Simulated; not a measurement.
# Cd2Sb2Ca, PBE: a self-consistent calculation at fixed positions

Program: an electronic-structure code (development build), plane waves with its own PAW datasets. The cell is strained, with displaced atoms. It was generated, and needn't be a real material.

## Input

Lengths are in Å, energies in eV and positions fractional. Keys for the starting density, mixing and convergence are left out.

```yaml
crystal:
  lattice:
    - [2.309824, 3.978615, 0.027072]
    - [-2.275556, 3.958831, 0.04347]
    - [-0.026796, 0.066553, 7.537241]
  atoms:
    - { symbol: Cd, position: [0.371098, 0.32186, 0.646061] }
    - { symbol: Cd, position: [0.656568, 0.730486, 0.376419] }
    - { symbol: Sb, position: [0.34055, 0.329517, 0.245701] }
    - { symbol: Sb, position: [0.681543, 0.692077, 0.785207] }
    - { symbol: Ca, position: [0.998339, 0.011868, 0.99519] }
kpoints:
  mp_grid: { grid: [5, 5, 3], shift: [0.5, 0.0, 0.0] }
magnetization:
  spin_polarized: false
scf:
  occupations: { method: fermi_dirac }
  lower_state_search: "off"
hamiltonian:
  pseudopotentials: { kind: paw }
  xc: pbe
basis:
  ecutwfc: 420
```

## Result

- Free energy: -31296.5911 eV per cell, -6259.3182 eV per atom (its zero depends on the PAW datasets)
- Energy extrapolated to zero smearing: -31296.5894 eV per cell
- Valence electrons: 80
- k-points at the start of the run: 38
- Spin: not polarised

Electrons near each atom are the smooth valence density's integral over a sphere (radii in Å: Cd 1.40, Sb 1.40, Ca 1.40). The spheres may overlap, only waves up to 11 Å⁻¹ are summed, and the values aren't ionic charges.

| Atom | Electrons |
|---|---|
| Cd 1 | 18.75 |
| Cd 2 | 18.79 |
| Sb 3 | 13.27 |
| Sb 4 | 13.28 |
| Ca 5 | 8.46 |

Long-wave Fourier components of the smooth valence density, as its integral over the cell times exp(-iG·r), in electrons:

| h k l | d, Å | Re | Im |
|---|---|---|---|
| 0 0 1 | 7.536 | -12.4 | 1.66 |
| 1 0 0 | 3.985 | -23.1 | 2.51 |
| 1 1 0 | 3.968 | -23.4 | 5.79 |
| 0 1 0 | 3.955 | -11.0 | 1.56 |
| 0 0 2 | 3.768 | -17.2 | 4.89 |
| 1 1 1 | 3.537 | 13.8 | -1.40 |
| 1 0 1 | 3.527 | 17.0 | -1.25 |
| 0 1 1 | 3.524 | 13.4 | -3.35 |
| 1 0 -1 | 3.519 | 17.5 | 0.42 |
| 1 1 -1 | 3.486 | 17.6 | -5.14 |
| 0 1 -1 | 3.481 | 7.60 | 1.32 |
| 1 1 2 | 2.757 | 38.0 | -12.7 |
| 0 1 2 | 2.749 | -14.0 | 6.13 |
| 1 0 2 | 2.742 | -8.03 | 3.29 |

This state isn't known to be the ground state.
